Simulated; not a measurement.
# F14I2, PBE: a self-consistent calculation at fixed positions

Program: an electronic-structure code (development build), plane waves with its own PAW datasets. The cell matches entry 2310565 of the Crystallography Open Database, at 1.050 times its volume per atom.

## Input

Lengths are in Å, energies in eV and positions fractional. Keys for the starting density, mixing and convergence are left out.

```yaml
crystal:
  lattice:
    - [-8.882927, 0.0, 0.0]
    - [0.0, -4.507526, 3.120204]
    - [0.0, 4.507526, 3.120204]
  atoms:
    - { symbol: F, position: [0.93, 0.1645, 0.3373] }
    - { symbol: F, position: [0.07, 0.3373, 0.1645] }
    - { symbol: F, position: [0.57, 0.6645, 0.8373] }
    - { symbol: F, position: [0.43, 0.8373, 0.6645] }
    - { symbol: I, position: [0.0, 0.0, 0.0] }
    - { symbol: I, position: [0.5, 0.5, 0.5] }
    - { symbol: F, position: [0.1661, 0.9164, 0.1594] }
    - { symbol: F, position: [0.8339, 0.1594, 0.9164] }
    - { symbol: F, position: [0.3339, 0.4164, 0.6594] }
    - { symbol: F, position: [0.6661, 0.6594, 0.4164] }
    - { symbol: F, position: [0.0, 0.296, 0.296] }
    - { symbol: F, position: [0.5, 0.796, 0.796] }
    - { symbol: F, position: [0.8831, 0.9365, 0.2613] }
    - { symbol: F, position: [0.1169, 0.2613, 0.9365] }
    - { symbol: F, position: [0.6169, 0.4365, 0.7613] }
    - { symbol: F, position: [0.3831, 0.7613, 0.4365] }
kpoints:
  mp_grid: { grid: [2, 4, 4], shift: [0.5, 0.0, 0.0] }
magnetization:
  spin_polarized: false
scf:
  occupations: { method: gaussian, width: 0.2219 }
  lower_state_search: "off"
hamiltonian:
  pseudopotentials: { kind: paw }
  xc: pbe
basis:
  ecutwfc: 420
```

## Result

- Free energy: -26200.7778 eV per cell, -1637.5486 eV per atom (its zero depends on the PAW datasets)
- Energy extrapolated to zero smearing: -26200.7706 eV per cell
- Valence electrons: 132
- k-points at the start of the run: 7
- Spin: not polarised

Electrons near each atom are the smooth valence density's integral over a sphere (radii in Å: F 0.96, I 1.40). The spheres may overlap, only waves up to 11 Å⁻¹ are summed, and the values aren't ionic charges.

| Atom | Electrons |
|---|---|
| F 1 | 9.12 |
| F 2 | 9.12 |
| F 3 | 9.12 |
| F 4 | 9.12 |
| I 5 | 17.22 |
| I 6 | 17.22 |
| F 7 | 6.79 |
| F 8 | 6.79 |
| F 9 | 6.79 |
| F 10 | 6.79 |
| F 11 | 10.05 |
| F 12 | 10.05 |
| F 13 | 7.40 |
| F 14 | 7.40 |
| F 15 | 7.40 |
| F 16 | 7.40 |

Long-wave Fourier components of the smooth valence density, as its integral over the cell times exp(-iG·r), in electrons:

| h k l | d, Å | Re | Im |
|---|---|---|---|
| 0 1 -1 | 4.508 | 38.8 | 0.00 |
| 1 0 1 | 4.443 | 38.7 | -37.8 |
| 1 0 -1 | 4.443 | 38.7 | 37.8 |
| 1 1 0 | 4.443 | 38.7 | -37.8 |
| 1 -1 0 | 4.443 | 38.7 | 37.8 |
| 2 0 0 | 4.441 | 43.0 | 0.00 |
| 1 1 -1 | 4.020 | -2.05 | 0.00 |
| 1 -1 1 | 4.020 | 2.05 | 0.00 |
| 2 0 1 | 3.358 | 2.25 | -16.7 |
| 2 0 -1 | 3.358 | -2.25 | -16.7 |
| 2 1 0 | 3.358 | -2.25 | 16.7 |
| 2 -1 0 | 3.358 | 2.25 | 16.7 |
| 2 1 -1 | 3.164 | 36.8 | 0.00 |
| 2 -1 1 | 3.164 | 36.8 | 0.00 |

This state isn't known to be the ground state.
